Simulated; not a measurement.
# In3Ce3Pd3, PBE: a self-consistent calculation at fixed positions

Program: an electronic-structure code (development build), plane waves with its own PAW datasets. The cell is strained, with displaced atoms. It was generated, and needn't be a real material.

## Input

Lengths are in Å, energies in eV and positions fractional. Keys for the starting density, mixing and convergence are left out.

```yaml
crystal:
  lattice:
    - [3.568941, 6.574661, -0.065253]
    - [-4.017606, 6.833698, 0.058875]
    - [-0.064758, -0.001921, 4.145578]
  atoms:
    - { symbol: In, position: [0.237628, 0.757196, 0.497783] }
    - { symbol: In, position: [0.751733, 0.994312, 0.503813] }
    - { symbol: In, position: [0.001576, 0.237736, 0.482062] }
    - { symbol: Ce, position: [0.604472, 0.397916, 0.9993] }
    - { symbol: Ce, position: [0.417215, 0.985854, 0.004814] }
    - { symbol: Ce, position: [0.008981, 0.584347, 0.999944] }
    - { symbol: Pd, position: [0.337191, 0.339159, 0.499527] }
    - { symbol: Pd, position: [0.669495, 0.668382, 0.504472] }
    - { symbol: Pd, position: [0.004562, 0.992552, 0.007201] }
kpoints:
  mp_grid: { grid: [3, 3, 4], shift: [0.5, 0.5, 0.0] }
magnetization:
  spin_polarized: false
scf:
  occupations: { method: fermi_dirac }
  lower_state_search: "off"
hamiltonian:
  pseudopotentials: { kind: paw }
  xc: pbe
basis:
  ecutwfc: 420
```

## Result

- Free energy: -57445.3375 eV per cell, -6382.8153 eV per atom (its zero depends on the PAW datasets)
- Energy extrapolated to zero smearing: -57444.9971 eV per cell
- Valence electrons: 129
- k-points at the start of the run: 19
- Spin: not polarised

Electrons near each atom are the smooth valence density's integral over a sphere (radii in Å: In 1.40, Ce 1.40, Pd 1.40). The spheres may overlap, only waves up to 11 Å⁻¹ are summed, and the values aren't ionic charges.

| Atom | Electrons |
|---|---|
| In 1 | 11.59 |
| In 2 | 11.58 |
| In 3 | 11.57 |
| Ce 4 | 9.31 |
| Ce 5 | 9.31 |
| Ce 6 | 9.32 |
| Pd 7 | 17.29 |
| Pd 8 | 17.30 |
| Pd 9 | 17.41 |

Long-wave Fourier components of the smooth valence density, as its integral over the cell times exp(-iG·r), in electrons:

| h k l | d, Å | Re | Im |
|---|---|---|---|
| 0 1 0 | 6.789 | 6.03 | 1.57 |
| 1 1 0 | 6.693 | 6.11 | 1.08 |
| 1 0 0 | 6.407 | 5.98 | 0.34 |
| 0 0 1 | 4.144 | -21.9 | -1.45 |
| 1 2 0 | 3.963 | 24.4 | 2.05 |
| 1 -1 0 | 3.785 | 23.3 | 4.38 |
| 2 1 0 | 3.735 | 25.7 | -6.67 |
| 0 1 1 | 3.581 | 11.8 | -0.94 |
| 1 1 -1 | 3.527 | 14.0 | -0.09 |
| 1 0 -1 | 3.525 | 13.9 | 1.35 |
| 1 1 1 | 3.519 | 12.1 | -1.66 |
| 0 1 -1 | 3.495 | 14.1 | 0.73 |
| 1 0 1 | 3.435 | 12.2 | -1.82 |
| 0 2 0 | 3.395 | 1.90 | 3.29 |

This state isn't known to be the ground state.
